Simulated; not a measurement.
# Tm2Ta2Cu2S6, a composed functional: a self-consistent calculation at fixed positions

Program: an electronic-structure code (development build), plane waves with its own PAW datasets. The cell is a known structure type with other elements put in, at an estimated volume. It was generated, and needn't be a real material.

## Input

Lengths are in Å, energies in eV and positions fractional. Keys for the starting density, mixing and convergence are left out.

```yaml
crystal:
  lattice:
    - [3.782784, 0.0, 0.0]
    - [1.891392, -6.262857, 0.0]
    - [0.0, 0.0, -9.691992]
  atoms:
    - { symbol: Tm, position: [0.0, 0.0, 0.0] }
    - { symbol: Tm, position: [0.0, 0.0, 0.5] }
    - { symbol: Ta, position: [0.74784, 0.50432, 0.75] }
    - { symbol: Ta, position: [0.25216, 0.49568, 0.25] }
    - { symbol: Cu, position: [0.47066, 0.05868, 0.75] }
    - { symbol: Cu, position: [0.52934, 0.94132, 0.25] }
    - { symbol: S, position: [0.36458, 0.27084, 0.9363] }
    - { symbol: S, position: [0.63542, 0.72916, 0.4363] }
    - { symbol: S, position: [0.63542, 0.72916, 0.0637] }
    - { symbol: S, position: [0.36458, 0.27084, 0.5637] }
    - { symbol: S, position: [0.0758, 0.8484, 0.75] }
    - { symbol: S, position: [0.9242, 0.1516, 0.25] }
kpoints:
  mp_grid: { grid: [5, 3, 2], shift: [0.5, 0.5, 0.0] }
magnetization:
  spin_polarized: false
scf:
  occupations: { method: fermi_dirac }
  lower_state_search: "off"
hamiltonian:
  pseudopotentials: { kind: paw }
  xc: { exchange: rpw86, correlation: lda }
basis:
  ecutwfc: 420
```

## Result

- Free energy: -65273.9086 eV per cell, -5439.4924 eV per atom (its zero depends on the PAW datasets)
- Energy extrapolated to zero smearing: -65273.5003 eV per cell
- Valence electrons: 146
- k-points at the start of the run: 16
- Spin: not polarised

Electrons near each atom are the smooth valence density's integral over a sphere (radii in Å: Tm 1.40, Ta 1.40, Cu 1.40, S 1.32). The spheres may overlap, only waves up to 11 Å⁻¹ are summed, and the values aren't ionic charges.

| Atom | Electrons |
|---|---|
| Tm 1 | 21.20 |
| Tm 2 | 21.20 |
| Ta 3 | 10.66 |
| Ta 4 | 10.66 |
| Cu 5 | 19.03 |
| Cu 6 | 19.03 |
| S 7 | 5.51 |
| S 8 | 5.51 |
| S 9 | 5.51 |
| S 10 | 5.51 |
| S 11 | 5.63 |
| S 12 | 5.63 |

Long-wave Fourier components of the smooth valence density, as its integral over the cell times exp(-iG·r), in electrons:

| h k l | d, Å | Re | Im |
|---|---|---|---|
| 0 1 0 | 6.263 | 56.0 | 0.00 |
| 0 1 1 | 5.260 | 11.5 | 0.00 |
| 0 1 -1 | 5.260 | -11.5 | 0.00 |
| 0 0 2 | 4.846 | -10.7 | 0.00 |
| 0 1 2 | 3.833 | 16.6 | 0.00 |
| 0 1 -2 | 3.833 | 16.6 | 0.00 |
| 1 0 0 | 3.621 | 0.79 | 0.00 |
| 1 1 0 | 3.621 | 0.79 | 0.00 |
| 1 0 1 | 3.392 | -2.30 | 0.00 |
| 1 0 -1 | 3.392 | 2.30 | 0.00 |
| 1 1 1 | 3.392 | 2.30 | 0.00 |
| 1 1 -1 | 3.392 | -2.30 | 0.00 |
| 0 2 0 | 3.131 | 54.9 | 0.00 |
| 0 2 1 | 2.980 | 14.1 | 0.00 |

This state isn't known to be the ground state.
